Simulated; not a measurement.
# GaBe3C, PBE: a self-consistent calculation at fixed positions

Program: an electronic-structure code (development build), plane waves with its own PAW datasets. The cell is a known structure type with other elements put in, then strained and with its atoms displaced. It was generated, and needn't be a real material.

## Input

Lengths are in Å, energies in eV and positions fractional. Keys for the starting density, mixing and convergence are left out.

```yaml
crystal:
  lattice:
    - [3.586195, 0.001441, 0.020185]
    - [0.001441, 3.51233, 0.073044]
    - [0.020185, 0.073044, 3.495842]
  atoms:
    - { symbol: Ga, position: [0.009376, 0.990436, 0.012646] }
    - { symbol: Be, position: [0.000981, 0.514971, 0.49669] }
    - { symbol: Be, position: [0.469418, 0.009772, 0.531363] }
    - { symbol: Be, position: [0.497118, 0.509723, 0.025723] }
    - { symbol: C, position: [0.466995, 0.496313, 0.501518] }
kpoints:
  mp_grid: { grid: [5, 5, 5], shift: [0.0, 0.0, 0.0] }
magnetization:
  spin_polarized: false
scf:
  occupations: { method: fermi_dirac }
  lower_state_search: "off"
hamiltonian:
  pseudopotentials: { kind: paw }
  xc: pbe
basis:
  ecutwfc: 420
```

## Result

- Free energy: -4309.9617 eV per cell, -861.9923 eV per atom (its zero depends on the PAW datasets)
- Energy extrapolated to zero smearing: -4309.9473 eV per cell
- Valence electrons: 23
- k-points at the start of the run: 63
- Spin: not polarised

Electrons near each atom are the smooth valence density's integral over a sphere (radii in Å: Ga 1.40, Be 1.31, C 1.06). The spheres may overlap, only waves up to 11 Å⁻¹ are summed, and the values aren't ionic charges.

| Atom | Electrons |
|---|---|
| Ga 1 | 12.37 |
| Be 2 | 2.75 |
| Be 3 | 2.80 |
| Be 4 | 2.84 |
| C 5 | 4.21 |

Long-wave Fourier components of the smooth valence density, as its integral over the cell times exp(-iG·r), in electrons:

| h k l | d, Å | Re | Im |
|---|---|---|---|
| 1 0 0 | 3.586 | 6.27 | -1.38 |
| 0 1 0 | 3.510 | 6.18 | 0.61 |
| 0 0 1 | 3.493 | 6.16 | -0.75 |
| 0 1 1 | 2.529 | 9.91 | 0.07 |
| 1 0 1 | 2.517 | 9.75 | -0.65 |
| 1 1 0 | 2.509 | 9.79 | 0.47 |
| 1 -1 0 | 2.508 | 9.76 | -0.70 |
| 1 0 -1 | 2.488 | 9.70 | 0.70 |
| 0 1 -1 | 2.426 | 9.50 | 1.05 |
| 1 1 1 | 2.075 | 5.99 | -0.97 |
| 1 -1 -1 | 2.059 | 5.93 | -0.47 |
| 1 -1 1 | 2.017 | 5.70 | -1.64 |
| 1 1 -1 | 2.002 | 5.78 | 0.24 |
| 2 0 0 | 1.793 | 7.08 | -0.35 |

This state isn't known to be the ground state.
